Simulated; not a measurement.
# Si2DyAu2, PBEsol: a self-consistent calculation at fixed positions

Program: an electronic-structure code (development build), plane waves with its own PAW datasets. The cell matches entry 1510391 of the Crystallography Open Database, at 1.044 times its volume per atom.

## Input

Lengths are in Å, energies in eV and positions fractional. Keys for the starting density, mixing and convergence are left out.

```yaml
crystal:
  lattice:
    - [0.0, 4.278759, 0.0]
    - [4.278759, 0.0, 0.0]
    - [2.13938, 2.13938, -5.148104]
  atoms:
    - { symbol: Si, position: [0.39, 0.39, 0.22] }
    - { symbol: Si, position: [0.61, 0.61, 0.78] }
    - { symbol: Dy, position: [0.0, 0.0, 0.0] }
    - { symbol: Au, position: [0.75, 0.25, 0.5] }
    - { symbol: Au, position: [0.25, 0.75, 0.5] }
kpoints:
  mp_grid: { grid: [5, 5, 4], shift: [0.5, 0.5, 0.0] }
magnetization:
  spin_polarized: false
scf:
  occupations: { method: fermi_dirac, width: 0.1368 }
  lower_state_search: "off"
hamiltonian:
  pseudopotentials: { kind: paw }
  xc: pbesol
basis:
  ecutwfc: 420
```

## Result

- Free energy: -37753.6933 eV per cell, -7550.7387 eV per atom (its zero depends on the PAW datasets)
- Energy extrapolated to zero smearing: -37753.1184 eV per cell
- Valence electrons: 66
- k-points at the start of the run: 33
- Spin: not polarised

Electrons near each atom are the smooth valence density's integral over a sphere (radii in Å: Si 1.40, Dy 1.40, Au 1.40). The spheres may overlap, only waves up to 11 Å⁻¹ are summed, and the values aren't ionic charges.

| Atom | Electrons |
|---|---|
| Si 1 | 3.56 |
| Si 2 | 3.56 |
| Dy 3 | 17.84 |
| Au 4 | 17.99 |
| Au 5 | 17.99 |

Long-wave Fourier components of the smooth valence density, as its integral over the cell times exp(-iG·r), in electrons:

| h k l | d, Å | Re | Im |
|---|---|---|---|
| 0 0 1 | 5.148 | -14.2 | 0.00 |
| 0 1 0 | 3.951 | 12.0 | 0.00 |
| 0 1 1 | 3.951 | 12.0 | 0.00 |
| 1 0 0 | 3.951 | 12.0 | 0.00 |
| 1 0 1 | 3.951 | 12.0 | 0.00 |
| 1 1 1 | 3.026 | -8.70 | 0.00 |
| 1 -1 0 | 3.026 | -8.71 | 0.00 |
| 0 1 2 | 2.677 | 12.2 | 0.00 |
| 0 1 -1 | 2.677 | 12.2 | 0.00 |
| 1 0 2 | 2.677 | 12.2 | 0.00 |
| 1 0 -1 | 2.677 | 12.2 | 0.00 |
| 1 1 0 | 2.608 | 32.0 | 0.00 |
| 1 1 2 | 2.608 | 32.0 | 0.00 |
| 1 -1 1 | 2.608 | 31.9 | 0.00 |

This state isn't known to be the ground state.
